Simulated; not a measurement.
# SrCo4, r2SCAN: a self-consistent calculation at fixed positions

Program: an electronic-structure code (development build), plane waves with its own PAW datasets. The cell is a known structure type with other elements put in, at an estimated volume. It was generated, and needn't be a real material.

## Input

Lengths are in Å, energies in eV and positions fractional. Keys for the starting density, mixing and convergence are left out.

```yaml
crystal:
  lattice:
    - [0.0, 3.96259269, 0.0]
    - [3.96259269, 0.0, 0.0]
    - [1.98129684, 1.98129684, -4.7970575]
  atoms:
    - { symbol: Sr, position: [0.0, 0.0, 0.0] }
    - { symbol: Co, position: [0.38, 0.38, 0.24] }
    - { symbol: Co, position: [0.62, 0.62, 0.76] }
    - { symbol: Co, position: [0.75, 0.25, 0.5] }
    - { symbol: Co, position: [0.25, 0.75, 0.5] }
kpoints:
  mp_grid: { grid: [5, 5, 4], shift: [0.0, 0.0, 0.0] }
magnetization:
  spin_polarized: false
scf:
  occupations: { method: fermi_dirac }
  lower_state_search: "off"
hamiltonian:
  pseudopotentials: { kind: paw }
  xc: r2scan
basis:
  ecutwfc: 500
```

## Result

- Free energy: -24077.5425 eV per cell, -4815.5085 eV per atom (its zero depends on the PAW datasets)
- Energy extrapolated to zero smearing: -24077.3326 eV per cell
- Valence electrons: 78
- k-points at the start of the run: 33
- Spin: not polarised

Electrons near each atom are the smooth valence density's integral over a sphere (radii in Å: Sr 1.40, Co 1.39). The spheres may overlap, only waves up to 11 Å⁻¹ are summed, and the values aren't ionic charges.

| Atom | Electrons |
|---|---|
| Sr 1 | 8.28 |
| Co 2 | 16.87 |
| Co 3 | 16.87 |
| Co 4 | 16.72 |
| Co 5 | 16.72 |

Long-wave Fourier components of the smooth valence density, as its integral over the cell times exp(-iG·r), in electrons:

| h k l | d, Å | Re | Im |
|---|---|---|---|
| 0 0 1 | 4.797 | -21.0 | 0.00 |
| 0 1 0 | 3.663 | -14.3 | 0.00 |
| 0 1 1 | 3.663 | -14.3 | 0.00 |
| 1 0 0 | 3.663 | -14.3 | 0.00 |
| 1 0 1 | 3.663 | -14.3 | 0.00 |
| 1 -1 0 | 2.802 | 4.26 | 0.00 |
| 1 1 1 | 2.802 | 4.26 | 0.00 |
| 0 1 2 | 2.489 | 18.0 | 0.00 |
| 0 1 -1 | 2.489 | 18.0 | 0.00 |
| 1 0 2 | 2.489 | 18.0 | 0.00 |
| 1 0 -1 | 2.489 | 18.0 | 0.00 |
| 1 -1 1 | 2.420 | 27.0 | 0.00 |
| 1 -1 -1 | 2.420 | 27.0 | 0.00 |
| 1 1 0 | 2.420 | 27.0 | 0.00 |

This state isn't known to be the ground state.
